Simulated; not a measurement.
# La4Ti2O8, r2SCAN: a self-consistent calculation at fixed positions

Program: an electronic-structure code (development build), plane waves with its own PAW datasets. The cell is a known structure type with other elements put in, at an estimated volume. It was generated, and needn't be a real material.

## Input

Lengths are in Å, energies in eV and positions fractional. Keys for the starting density, mixing and convergence are left out.

```yaml
crystal:
  lattice:
    - [0.0, 5.05363659, 5.05363659]
    - [5.05363659, 0.0, 5.05363659]
    - [5.05363659, 5.05363659, 0.0]
  atoms:
    - { symbol: La, position: [0.5, 0.5, 0.5] }
    - { symbol: La, position: [0.0, 0.5, 0.5] }
    - { symbol: La, position: [0.5, 0.5, 0.0] }
    - { symbol: La, position: [0.5, 0.0, 0.5] }
    - { symbol: Ti, position: [0.125, 0.125, 0.125] }
    - { symbol: Ti, position: [0.875, 0.875, 0.875] }
    - { symbol: O, position: [0.23064, 0.23064, 0.23064] }
    - { symbol: O, position: [0.19192, 0.76936, 0.76936] }
    - { symbol: O, position: [0.23064, 0.23064, 0.80808] }
    - { symbol: O, position: [0.76936, 0.19192, 0.76936] }
    - { symbol: O, position: [0.80808, 0.23064, 0.23064] }
    - { symbol: O, position: [0.76936, 0.76936, 0.76936] }
    - { symbol: O, position: [0.23064, 0.80808, 0.23064] }
    - { symbol: O, position: [0.76936, 0.76936, 0.19192] }
kpoints:
  mp_grid: { grid: [3, 3, 3], shift: [0.0, 0.0, 0.0] }
magnetization:
  spin_polarized: false
scf:
  occupations: { method: fermi_dirac }
  lower_state_search: "off"
hamiltonian:
  pseudopotentials: { kind: paw }
  xc: r2scan
basis:
  ecutwfc: 500
```

## Result

- Free energy: -34637.9004 eV per cell, -2474.1357 eV per atom (its zero depends on the PAW datasets)
- Energy extrapolated to zero smearing: -34637.8059 eV per cell
- Valence electrons: 116
- k-points at the start of the run: 4
- Spin: not polarised

Electrons near each atom are the smooth valence density's integral over a sphere (radii in Å: La 1.40, Ti 1.40, O 0.95). The spheres may overlap, only waves up to 11 Å⁻¹ are summed, and the values aren't ionic charges.

| Atom | Electrons |
|---|---|
| La 1 | 8.16 |
| La 2 | 8.16 |
| La 3 | 8.16 |
| La 4 | 8.16 |
| Ti 5 | 12.13 |
| Ti 6 | 12.13 |
| O 7 | 5.68 |
| O 8 | 5.68 |
| O 9 | 5.68 |
| O 10 | 5.68 |
| O 11 | 5.68 |
| O 12 | 5.68 |
| O 13 | 5.68 |
| O 14 | 5.68 |

Long-wave Fourier components of the smooth valence density, as its integral over the cell times exp(-iG·r), in electrons:

| h k l | d, Å | Re | Im |
|---|---|---|---|
| 0 0 1 | 5.835 | 6.34 | 0.00 |
| 0 1 0 | 5.835 | 6.34 | 0.00 |
| 1 0 0 | 5.835 | 6.34 | 0.00 |
| 1 1 1 | 5.835 | -6.34 | 0.00 |
| 0 1 -1 | 3.574 | 18.8 | 0.00 |
| 1 0 -1 | 3.574 | 18.8 | 0.00 |
| 1 1 2 | 3.574 | -18.8 | 0.00 |
| 1 2 1 | 3.574 | -18.8 | 0.00 |
| 1 -1 0 | 3.574 | 18.8 | 0.00 |
| 2 1 1 | 3.574 | -18.8 | 0.00 |
| 0 1 2 | 3.047 | -20.6 | 0.00 |
| 0 2 1 | 3.047 | -20.6 | 0.00 |
| 1 0 2 | 3.047 | -20.6 | 0.00 |
| 1 1 -1 | 3.047 | 20.6 | 0.00 |

This state isn't known to be the ground state.
